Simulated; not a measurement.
# Mg2Co3S2, r2SCANh: a self-consistent calculation at fixed positions

Program: an electronic-structure code (development build), plane waves with its own PAW datasets. The cell is a known structure type with other elements put in, at an estimated volume. It was generated, and needn't be a real material.

## Input

Lengths are in Å, energies in eV and positions fractional. Keys for the starting density, mixing and convergence are left out.

```yaml
crystal:
  lattice:
    - [0.0, -2.886503, 4.146012]
    - [2.444946, -1.534308, -4.146012]
    - [2.774244, 1.534308, 4.146012]
  atoms:
    - { symbol: Mg, position: [0.0, 0.0, 0.0] }
    - { symbol: Co, position: [0.0, 0.5, 0.5] }
    - { symbol: Co, position: [0.5, 0.0, 0.5] }
    - { symbol: Co, position: [0.0, 0.0, 0.5] }
    - { symbol: S, position: [0.721, 0.279, 0.837] }
    - { symbol: S, position: [0.279, 0.721, 0.163] }
    - { symbol: Mg, position: [0.5, 0.5, 0.5] }
kpoints:
  mp_grid: { grid: [3, 3, 3], shift: [0, 0, 0] }
magnetization:
  spin_polarized: false
scf:
  occupations: { method: gaussian, width: 0.1352 }
hamiltonian:
  pseudopotentials: { kind: paw }
  xc: r2scanh
basis:
  ecutwfc: 500
```

## Result

The hybrid ran on the mesh above. Its free energy and density were then corrected to a 4×4×4 mesh, by adding the change that an r2SCAN run showed between the two meshes.

- Free energy: -21056.1445 eV per cell, -3008.0206 eV per atom (its zero depends on the PAW datasets)
- Valence electrons: 83
- k-points at the start of the run: 6
- Spin: not polarised

Electrons near each atom are the smooth valence density's integral over a sphere (radii in Å: Mg 1.40, Co 1.39, S 1.32). The spheres may overlap, only waves up to 11 Å⁻¹ are summed, and the values aren't ionic charges.

| Atom | Electrons |
|---|---|
| Mg 1 | 9.09 |
| Co 2 | 17.58 |
| Co 3 | 17.58 |
| Co 4 | 17.58 |
| S 5 | 5.94 |
| S 6 | 5.94 |
| Mg 7 | 9.21 |

Long-wave Fourier components of the smooth valence density, as its integral over the cell times exp(-iG·r), in electrons:

| h k l | d, Å | Re | Im |
|---|---|---|---|
| 0 0 1 | 4.328 | -39.7 | 0.00 |
| 1 -1 1 | 4.146 | 13.0 | 0.00 |
| 0 1 0 | 4.146 | 13.0 | 0.00 |
| 1 0 0 | 4.146 | 13.0 | 0.00 |
| 1 -1 0 | 3.628 | -4.76 | 0.00 |
| 0 1 -1 | 3.628 | -4.76 | 0.00 |
| 1 0 1 | 3.628 | -4.76 | 0.00 |
| 0 1 1 | 2.607 | 4.45 | 0.00 |
| 1 0 -1 | 2.607 | 4.45 | 0.00 |
| 1 -1 2 | 2.607 | 4.45 | 0.00 |
| 1 -2 1 | 2.526 | 5.21 | 0.00 |
| 2 -1 1 | 2.526 | 5.21 | 0.00 |
| 1 1 0 | 2.526 | 5.21 | 0.00 |
| 1 0 2 | 2.233 | 8.35 | 0.00 |

This state isn't known to be the ground state.
